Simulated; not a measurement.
# BiTiO3, LDA: a self-consistent calculation at fixed positions

Program: an electronic-structure code (development build), plane waves with its own PAW datasets. The cell is a known structure type with other elements put in, at an estimated volume. It was generated, and needn't be a real material.

## Input

Lengths are in Å, energies in eV and positions fractional. Keys for the starting density, mixing and convergence are left out.

```yaml
crystal:
  lattice:
    - [3.95866023, 0.0, 0.0]
    - [0.0, 3.95866023, 0.0]
    - [0.0, 0.0, 4.09390566]
  atoms:
    - { symbol: Bi, position: [0.0, 0.0, 0.0] }
    - { symbol: Ti, position: [0.5, 0.5, 0.5284] }
    - { symbol: O, position: [0.5, 0.5, 0.084] }
    - { symbol: O, position: [0.5, 0.0, 0.582] }
    - { symbol: O, position: [0.0, 0.5, 0.582] }
kpoints:
  mp_grid: { grid: [5, 5, 5], shift: [0.0, 0.0, 0.0] }
magnetization:
  spin_polarized: false
scf:
  occupations: { method: gaussian, width: 0.0499 }
  lower_state_search: "off"
hamiltonian:
  pseudopotentials: { kind: paw }
  xc: lda
basis:
  ecutwfc: 420
```

## Result

- Free energy: -16204.6289 eV per cell, -3240.9258 eV per atom (its zero depends on the PAW datasets)
- Energy extrapolated to zero smearing: -16204.6271 eV per cell
- Valence electrons: 45
- k-points at the start of the run: 18
- Spin: not polarised

Electrons near each atom are the smooth valence density's integral over a sphere (radii in Å: Bi 1.40, Ti 1.40, O 0.95). The spheres may overlap, only waves up to 11 Å⁻¹ are summed, and the values aren't ionic charges.

| Atom | Electrons |
|---|---|
| Bi 1 | 12.51 |
| Ti 2 | 11.92 |
| O 3 | 5.63 |
| O 4 | 5.63 |
| O 5 | 5.63 |

Long-wave Fourier components of the smooth valence density, as its integral over the cell times exp(-iG·r), in electrons:

| h k l | d, Å | Re | Im |
|---|---|---|---|
| 0 0 1 | 4.094 | -3.03 | 4.00 |
| 0 1 0 | 3.959 | -3.78 | 0.00 |
| 1 0 0 | 3.959 | -3.78 | 0.00 |
| 0 1 1 | 2.846 | 10.4 | 0.96 |
| 0 1 -1 | 2.846 | 10.4 | -0.96 |
| 1 0 1 | 2.846 | 10.4 | 0.96 |
| 1 0 -1 | 2.846 | 10.4 | -0.96 |
| 1 1 0 | 2.799 | 9.76 | 0.00 |
| 1 -1 0 | 2.799 | 9.76 | 0.00 |
| 1 1 1 | 2.311 | 9.36 | -4.36 |
| 1 1 -1 | 2.311 | 9.36 | 4.36 |
| 1 -1 1 | 2.311 | 9.36 | -4.36 |
| 1 -1 -1 | 2.311 | 9.36 | 4.36 |
| 0 0 2 | 2.047 | 13.9 | -9.76 |

This state isn't known to be the ground state.
